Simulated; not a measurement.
# Y2Ga4, PBE: a self-consistent calculation at fixed positions

Program: an electronic-structure code (development build), plane waves with its own PAW datasets. The cell is a known structure type with other elements put in, at an estimated volume. It was generated, and needn't be a real material.

## Input

Lengths are in Å, energies in eV and positions fractional. Keys for the starting density, mixing and convergence are left out.

```yaml
crystal:
  lattice:
    - [0.0, 3.792167, 3.792167]
    - [3.792167, 0.0, 3.792167]
    - [3.792167, 3.792167, 0.0]
  atoms:
    - { symbol: "Y", position: [0.0, 0.0, 0.0] }
    - { symbol: "Y", position: [0.25, 0.25, 0.25] }
    - { symbol: Ga, position: [0.625, 0.625, 0.625] }
    - { symbol: Ga, position: [0.125, 0.625, 0.625] }
    - { symbol: Ga, position: [0.625, 0.625, 0.125] }
    - { symbol: Ga, position: [0.625, 0.125, 0.625] }
kpoints:
  mp_grid: { grid: [4, 4, 4], shift: [0.0, 0.0, 0.0] }
magnetization:
  spin_polarized: false
scf:
  occupations: { method: fermi_dirac, width: 0.0672 }
  lower_state_search: "off"
hamiltonian:
  pseudopotentials: { kind: paw }
  xc: pbe
basis:
  ecutwfc: 420
```

## Result

- Free energy: -22832.7999 eV per cell, -3805.4666 eV per atom (its zero depends on the PAW datasets)
- Energy extrapolated to zero smearing: -22832.7811 eV per cell
- Valence electrons: 74
- k-points at the start of the run: 8
- Spin: not polarised

Electrons near each atom are the smooth valence density's integral over a sphere (radii in Å: Y 1.40, Ga 1.40). The spheres may overlap, only waves up to 11 Å⁻¹ are summed, and the values aren't ionic charges.

| Atom | Electrons |
|---|---|
| Y 1 | 9.12 |
| Y 2 | 9.12 |
| Ga 3 | 12.31 |
| Ga 4 | 12.31 |
| Ga 5 | 12.31 |
| Ga 6 | 12.31 |

Long-wave Fourier components of the smooth valence density, as the integral over the cell of the density times exp(-iG·r), in electrons:

| h k l | d, Å | Re | Im |
|---|---|---|---|
| 1 1 1 | 4.379 | -7.76 | -7.76 |
| 0 1 0 | 4.379 | -7.76 | 7.76 |
| 1 0 0 | 4.379 | -7.76 | 7.76 |
| 0 0 1 | 4.379 | -7.76 | 7.76 |
| 0 1 -1 | 2.682 | 9.01 | 0.00 |
| 1 0 -1 | 2.682 | 9.01 | 0.00 |
| 1 1 2 | 2.682 | 9.01 | 0.00 |
| 1 2 1 | 2.682 | 9.01 | 0.00 |
| 1 -1 0 | 2.682 | 9.01 | 0.00 |
| 2 1 1 | 2.682 | 9.01 | 0.00 |
| 0 1 2 | 2.287 | 14.5 | 14.5 |
| 0 2 1 | 2.287 | 14.5 | 14.5 |
| 1 0 2 | 2.287 | 14.5 | 14.5 |
| 1 2 2 | 2.287 | 14.5 | -14.5 |

This state isn't known to be the ground state.
